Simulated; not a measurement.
# MnNbF6, a composed functional +U: a self-consistent calculation at fixed positions

Program: an electronic-structure code (development build), plane waves with its own PAW datasets. The cell is a slab in vacuum. It was generated, and needn't be a real material.

## Input

Lengths are in Å, energies in eV and positions fractional. Keys for the starting density, mixing and convergence are left out.

```yaml
crystal:
  lattice:
    - [5.509922, 0.0, 0.0]
    - [2.757739, -4.806957, 0.0]
    - [0.0, 0.0, 20.63955109]
  atoms:
    - { symbol: Mn, position: [0.614396, 0.648932, 0.48040013], spin: 4.5 }
    - { symbol: Nb, position: [0.312151, 0.260253, 0.58816934], spin: 1.0 }
    - { symbol: F, position: [0.270027, 0.898167, 0.41638474] }
    - { symbol: F, position: [0.877555, 0.696312, 0.4218446] }
    - { symbol: F, position: [0.694915, 0.26714, 0.41183066] }
    - { symbol: F, position: [0.961372, 0.368013, 0.53960444] }
    - { symbol: F, position: [0.35384, 0.572104, 0.54013355] }
    - { symbol: F, position: [0.549611, 0.962046, 0.54303292] }
kpoints:
  mp_grid: { grid: [4, 4, 1], shift: [0.0, 0.0, 0.0] }
magnetization:
  spin_polarized: true
scf:
  occupations: { method: fermi_dirac }
hamiltonian:
  pseudopotentials: { kind: paw }
  xc: { exchange: r2scan, correlation: pbe }
  hubbard:
    projectors: all-electron-ortho-atomic
    sites:
      - { species: Mn, l: d, u_eff: 6.38 }
      - { species: Nb, l: d, u_eff: 0.62 }
efield:
  axis: 3
  dipole_correction: true
  amplitude: 0.094
basis:
  ecutwfc: 500
```

## Result

- Free energy: -13318.4478 eV per cell, -1664.8060 eV per atom (its zero depends on the PAW datasets)
- Energy extrapolated to zero smearing: -13318.3825 eV per cell
- Valence electrons: 70
- k-points at the start of the run: 10
- Spin: collinear
- Total spin moment of the cell: about 6.0 μB

Electrons near each atom are the smooth valence density's integral over a sphere (radii in Å: Mn 1.40, Nb 1.40, F 0.96). The spheres may overlap, only waves up to 11 Å⁻¹ are summed, and the values aren't ionic charges. The spin moments are the program's own, from other spheres that don't overlap.

| Atom | Electrons | Spin moment, μB |
|---|---|---|
| Mn 1 | 13.95 | 4.11 |
| Nb 2 | 11.67 | 0.80 |
| F 3 | 6.52 | -0.44 |
| F 4 | 6.59 | -0.32 |
| F 5 | 6.41 | -0.68 |
| F 6 | 6.77 | 0.02 |
| F 7 | 6.75 | 0.02 |
| F 8 | 6.89 | 0.03 |

Long-wave Fourier components of the smooth valence density, as the integral over the cell of the density times exp(-iG·r), in electrons:

| h k l | d, Å | Re | Im |
|---|---|---|---|
| 0 0 1 | 20.640 | -63.8 | -0.52 |
| 0 0 2 | 10.320 | 47.4 | 0.78 |
| 0 0 3 | 6.880 | -26.0 | -0.20 |
| 0 0 4 | 5.160 | 5.68 | -1.75 |
| 0 1 0 | 4.807 | -9.59 | 3.53 |
| 1 1 0 | 4.782 | -9.76 | -11.6 |
| 1 0 0 | 4.779 | -15.0 | 1.71 |
| 0 1 1 | 4.682 | 17.4 | -6.20 |
| 0 1 -1 | 4.682 | 1.87 | -3.14 |
| 1 1 1 | 4.658 | 5.12 | 4.44 |
| 1 1 -1 | 4.658 | 12.6 | 19.3 |
| 1 0 1 | 4.656 | 22.2 | -5.03 |
| 1 0 -1 | 4.656 | 6.17 | 0.00 |
| 0 1 2 | 4.357 | -22.9 | 9.99 |

This state isn't known to be the ground state.
